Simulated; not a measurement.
# W2O4, PBE +U with spin-orbit coupling: a self-consistent calculation at fixed positions

Program: an electronic-structure code (development build), plane waves with its own PAW datasets. The cell is a known structure type with other elements put in, at an estimated volume. It was generated, and needn't be a real material.

## Input

Lengths are in Å, energies in eV and positions fractional. Keys for the starting density, mixing and convergence are left out.

```yaml
crystal:
  lattice:
    - [4.65084438, 0.0, 0.0]
    - [0.0, 4.65084438, 0.0]
    - [0.0, 0.0, 3.05724035]
  atoms:
    - { symbol: W, position: [0.0, 0.0, 0.0] }
    - { symbol: W, position: [0.5, 0.5, 0.5] }
    - { symbol: O, position: [0.304, 0.304, 0.0] }
    - { symbol: O, position: [0.696, 0.696, 0.0] }
    - { symbol: O, position: [0.804, 0.196, 0.5] }
    - { symbol: O, position: [0.196, 0.804, 0.5] }
kpoints:
  mp_grid: { grid: [4, 4, 6], shift: [0.0, 0.0, 0.0] }
magnetization:
  noncollinear: true
  spin_orbit: true
scf:
  occupations: { method: fermi_dirac, width: 0.0208 }
hamiltonian:
  pseudopotentials: { kind: paw_fr }
  xc: pbe
  hubbard:
    projectors: all-electron-ortho-atomic
    sites: [{ species: W, l: d, u_eff: 3.47 }]
basis:
  ecutwfc: 420
```

## Result

- Free energy: -23080.9127 eV per cell, -3846.8188 eV per atom (its zero depends on the PAW datasets)
- Energy extrapolated to zero smearing: -23080.9127 eV per cell
- Valence electrons: 52
- k-points at the start of the run: 24
- Spin: spinor wavefunctions, with every site's spin moment under 0.01 μB

Electrons near each atom are the smooth valence density's integral over a sphere (radii in Å: W 1.40, O 0.95). The spheres may overlap, only waves up to 11 Å⁻¹ are summed, and the values aren't ionic charges.

| Atom | Electrons |
|---|---|
| W 1 | 13.06 |
| W 2 | 13.06 |
| O 3 | 5.88 |
| O 4 | 5.88 |
| O 5 | 5.88 |
| O 6 | 5.88 |

Eigenvalues of the Hubbard occupation matrices (spin and orbital together):

- W 1 5d: 0.20 0.20 0.27 0.27 0.31 0.31 0.34 0.34 0.91 0.91
- W 2 5d: 0.20 0.20 0.27 0.27 0.31 0.31 0.34 0.34 0.91 0.91

Long-wave Fourier components of the smooth valence density, as its integral over the cell times exp(-iG·r), in electrons:

| h k l | d, Å | Re | Im |
|---|---|---|---|
| 1 1 0 | 3.289 | 17.9 | 0.00 |
| 1 -1 0 | 3.289 | 17.9 | 0.00 |
| 0 1 1 | 2.555 | 6.67 | 0.00 |
| 0 1 -1 | 2.555 | 6.67 | 0.00 |
| 1 0 1 | 2.555 | 6.67 | 0.00 |
| 1 0 -1 | 2.555 | 6.67 | 0.00 |
| 0 2 0 | 2.325 | -0.95 | 0.00 |
| 2 0 0 | 2.325 | -0.95 | 0.00 |
| 1 1 1 | 2.239 | -12.3 | 0.00 |
| 1 1 -1 | 2.239 | -12.3 | 0.00 |
| 1 -1 1 | 2.239 | 12.3 | 0.00 |
| 1 -1 -1 | 2.239 | 12.3 | 0.00 |
| 1 2 0 | 2.080 | 7.87 | 0.00 |
| 1 -2 0 | 2.080 | -7.87 | 0.00 |

A later search on this cell and these settings reached a lower state, so the state above isn't the ground state.
